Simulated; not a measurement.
# SmInAg2, PBE: a self-consistent calculation at fixed positions

Program: an electronic-structure code (development build), plane waves with its own PAW datasets. The cell is a crystal's, with a point defect. It was generated, and needn't be a real material.

## Input

Lengths are in Å, energies in eV and positions fractional. Keys for the starting density, mixing and convergence are left out.

```yaml
crystal:
  lattice:
    - [-0.137035, 3.41231, 3.524577]
    - [3.421589, 0.082573, 3.304969]
    - [3.547321, 3.318432, -0.043158]
  atoms:
    - { symbol: Sm, position: [0.017132, 0.987778, 0.004148] }
    - { symbol: In, position: [0.477604, 0.614309, 0.549044] }
    - { symbol: Ag, position: [0.18154, 0.308339, 0.326885] }
    - { symbol: Ag, position: [0.734433, 0.770186, 0.72704] }
kpoints:
  mp_grid: { grid: [4, 5, 5], shift: [0.5, 0.5, 0.5] }
magnetization:
  spin_polarized: false
scf:
  occupations: { method: fermi_dirac }
  lower_state_search: "off"
hamiltonian:
  pseudopotentials: { kind: paw }
  xc: pbe
basis:
  ecutwfc: 420
```

## Result

- Free energy: -29018.1163 eV per cell, -7254.5291 eV per atom (its zero depends on the PAW datasets)
- Energy extrapolated to zero smearing: -29017.7199 eV per cell
- Valence electrons: 67
- k-points at the start of the run: 50
- Spin: not polarised

Electrons near each atom are the smooth valence density's integral over a sphere (radii in Å: Sm 1.40, In 1.40, Ag 1.40). The spheres may overlap, only waves up to 11 Å⁻¹ are summed, and the values aren't ionic charges.

| Atom | Electrons |
|---|---|
| Sm 1 | 13.92 |
| In 2 | 11.75 |
| Ag 3 | 18.30 |
| Ag 4 | 18.34 |

Long-wave Fourier components of the smooth valence density, as its integral over the cell times exp(-iG·r), in electrons:

| h k l | d, Å | Re | Im |
|---|---|---|---|
| 1 0 0 | 4.135 | 6.53 | -1.24 |
| 0 0 1 | 3.982 | -7.03 | 4.11 |
| 1 1 1 | 3.932 | 12.7 | 5.37 |
| 0 1 0 | 3.801 | 0.31 | 7.64 |
| 0 1 1 | 3.545 | -8.84 | 3.45 |
| 1 1 0 | 3.426 | -10.7 | -5.39 |
| 1 0 1 | 3.321 | -9.09 | -5.17 |
| 1 0 -1 | 2.561 | 30.8 | 10.4 |
| 2 1 1 | 2.449 | 32.2 | -2.89 |
| 1 -1 0 | 2.424 | 28.1 | 13.1 |
| 1 1 2 | 2.423 | 25.5 | -11.7 |
| 1 2 1 | 2.376 | 23.9 | -13.1 |
| 0 1 -1 | 2.325 | 31.2 | -3.15 |
| 1 -1 -1 | 2.175 | -4.40 | -12.4 |

This state isn't known to be the ground state.
